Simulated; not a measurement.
# ScSi2, LDA: a self-consistent calculation at fixed positions

Program: an electronic-structure code (development build), plane waves with its own PAW datasets. The cell is a known structure type with other elements put in, then strained and with its atoms displaced. It was generated, and needn't be a real material.

## Input

Lengths are in Å, energies in eV and positions fractional. Keys for the starting density, mixing and convergence are left out.

```yaml
crystal:
  lattice:
    - [3.663989, 0.004047, -0.002051]
    - [-1.828489, 3.178392, -0.062036]
    - [-0.00277, -0.09835, 4.996621]
  atoms:
    - { symbol: Sc, position: [0.000237, 0.969349, 0.998866] }
    - { symbol: Si, position: [0.354745, 0.649879, 0.393869] }
    - { symbol: Si, position: [0.683551, 0.332802, 0.628433] }
kpoints:
  mp_grid: { grid: [6, 6, 4], shift: [0.5, 0.5, 0.0] }
magnetization:
  spin_polarized: false
scf:
  occupations: { method: fermi_dirac }
  lower_state_search: "off"
hamiltonian:
  pseudopotentials: { kind: paw }
  xc: lda
basis:
  ecutwfc: 420
```

## Result

- Free energy: -3306.7770 eV per cell, -1102.2590 eV per atom (its zero depends on the PAW datasets)
- Energy extrapolated to zero smearing: -3306.7269 eV per cell
- Valence electrons: 19
- k-points at the start of the run: 72
- Spin: not polarised

Electrons near each atom are the smooth valence density's integral over a sphere (radii in Å: Sc 1.40, Si 1.40). The spheres may overlap, only waves up to 11 Å⁻¹ are summed, and the values aren't ionic charges.

| Atom | Electrons |
|---|---|
| Sc 1 | 9.52 |
| Si 2 | 3.43 |
| Si 3 | 3.48 |

Long-wave Fourier components of the smooth valence density, as its integral over the cell times exp(-iG·r), in electrons:

| h k l | d, Å | Re | Im |
|---|---|---|---|
| 0 0 1 | 4.994 | 4.92 | 0.34 |
| 0 1 0 | 3.179 | 5.03 | 1.19 |
| 1 0 0 | 3.178 | 5.27 | 0.17 |
| 1 -1 0 | 3.171 | 5.33 | -1.09 |
| 0 1 -1 | 2.731 | 5.43 | 1.04 |
| 1 0 -1 | 2.706 | 7.20 | -0.13 |
| 1 -1 1 | 2.700 | 7.01 | -1.41 |
| 1 0 1 | 2.656 | 5.35 | 0.10 |
| 1 -1 -1 | 2.655 | 5.09 | -1.09 |
| 0 1 1 | 2.635 | 6.77 | 1.08 |
| 0 0 2 | 2.497 | 5.46 | 0.06 |
| 0 1 -2 | 2.002 | 4.07 | 0.73 |
| 1 0 -2 | 1.983 | 4.08 | -0.09 |
| 1 -1 2 | 1.980 | 4.04 | -0.73 |

This state isn't known to be the ground state.
